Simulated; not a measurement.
# Cs4Hg4Be12, r2SCAN: a self-consistent calculation at fixed positions

Program: an electronic-structure code (development build), plane waves with its own PAW datasets. The cell is disordered. It was generated, and needn't be a real material.

## Input

Lengths are in Å, energies in eV and positions fractional. Keys for the starting density, mixing and convergence are left out.

```yaml
crystal:
  lattice:
    - [7.655612, -0.517465, 0.101218]
    - [1.536733, 7.30162, -2.384521]
    - [0.84453, 0.307338, 7.787042]
  atoms:
    - { symbol: Cs, position: [0.924569, 0.367733, 0.154035] }
    - { symbol: Cs, position: [0.65716, 0.98699, 0.918906] }
    - { symbol: Cs, position: [0.399019, 0.40156, 0.321139] }
    - { symbol: Cs, position: [0.30829, 0.526996, 0.858155] }
    - { symbol: Hg, position: [0.650762, 0.881046, 0.480763] }
    - { symbol: Hg, position: [0.11201, 0.135938, 0.410886] }
    - { symbol: Hg, position: [0.519296, 0.747402, 0.188962] }
    - { symbol: Hg, position: [0.990005, 0.787988, 0.177797] }
    - { symbol: Be, position: [0.848649, 0.590292, 0.787678] }
    - { symbol: Be, position: [0.248165, 0.053129, 0.894194] }
    - { symbol: Be, position: [0.708521, 0.375208, 0.841689] }
    - { symbol: Be, position: [0.631788, 0.591661, 0.58711] }
    - { symbol: Be, position: [0.304646, 0.098306, 0.628014] }
    - { symbol: Be, position: [0.860019, 0.084129, 0.597253] }
    - { symbol: Be, position: [0.030182, 0.285171, 0.727014] }
    - { symbol: Be, position: [0.555303, 0.202352, 0.582297] }
    - { symbol: Be, position: [0.401445, 0.818769, 0.667791] }
    - { symbol: Be, position: [0.288309, 0.958834, 0.131427] }
    - { symbol: Be, position: [0.131582, 0.877361, 0.602562] }
    - { symbol: Be, position: [0.798372, 0.070213, 0.326704] }
kpoints:
  mp_grid: { grid: [3, 3, 3], shift: [0.5, 0.5, 0.5] }
magnetization:
  spin_polarized: false
scf:
  occupations: { method: fermi_dirac }
  lower_state_search: "off"
hamiltonian:
  pseudopotentials: { kind: paw }
  xc: r2scan
basis:
  ecutwfc: 500
```

## Result

- Free energy: -79157.3043 eV per cell, -3957.8652 eV per atom (its zero depends on the PAW datasets)
- Energy extrapolated to zero smearing: -79157.1353 eV per cell
- Valence electrons: 140
- k-points at the start of the run: 14
- Spin: not polarised

Electrons near each atom are the smooth valence density's integral over a sphere (radii in Å: Cs 1.40, Hg 1.40, Be 1.31). The spheres may overlap, only waves up to 11 Å⁻¹ are summed, and the values aren't ionic charges.

| Atom | Electrons |
|---|---|
| Cs 1 | 6.73 |
| Cs 2 | 6.76 |
| Cs 3 | 6.72 |
| Cs 4 | 6.76 |
| Hg 5 | 18.83 |
| Hg 6 | 18.81 |
| Hg 7 | 18.67 |
| Hg 8 | 18.61 |
| Be 9 | 1.38 |
| Be 10 | 1.59 |
| Be 11 | 1.49 |
| Be 12 | 1.47 |
| Be 13 | 1.91 |
| Be 14 | 1.83 |
| Be 15 | 1.65 |
| Be 16 | 1.65 |
| Be 17 | 1.82 |
| Be 18 | 1.68 |
| Be 19 | 1.44 |
| Be 20 | 1.75 |

Long-wave Fourier components of the smooth valence density, as its integral over the cell times exp(-iG·r), in electrons:

| h k l | d, Å | Re | Im |
|---|---|---|---|
| 1 0 0 | 7.517 | -2.81 | 4.90 |
| 0 0 1 | 7.508 | -11.7 | -39.5 |
| 0 1 0 | 7.493 | 24.3 | 24.6 |
| 0 1 -1 | 6.182 | -40.1 | 20.0 |
| 1 1 0 | 5.803 | -14.0 | -9.95 |
| 1 0 1 | 5.780 | 1.37 | -9.43 |
| 1 0 -1 | 4.942 | 1.84 | 7.36 |
| 1 -1 0 | 4.919 | 23.0 | 28.2 |
| 1 1 -1 | 4.791 | 22.2 | 11.0 |
| 1 -1 1 | 4.758 | -18.1 | -28.5 |
| 0 1 1 | 4.717 | -1.62 | 6.84 |
| 1 1 1 | 4.415 | 1.61 | 11.5 |
| 0 1 -2 | 3.780 | -8.24 | -17.4 |
| 0 2 -1 | 3.774 | -11.7 | -26.6 |

This state isn't known to be the ground state.
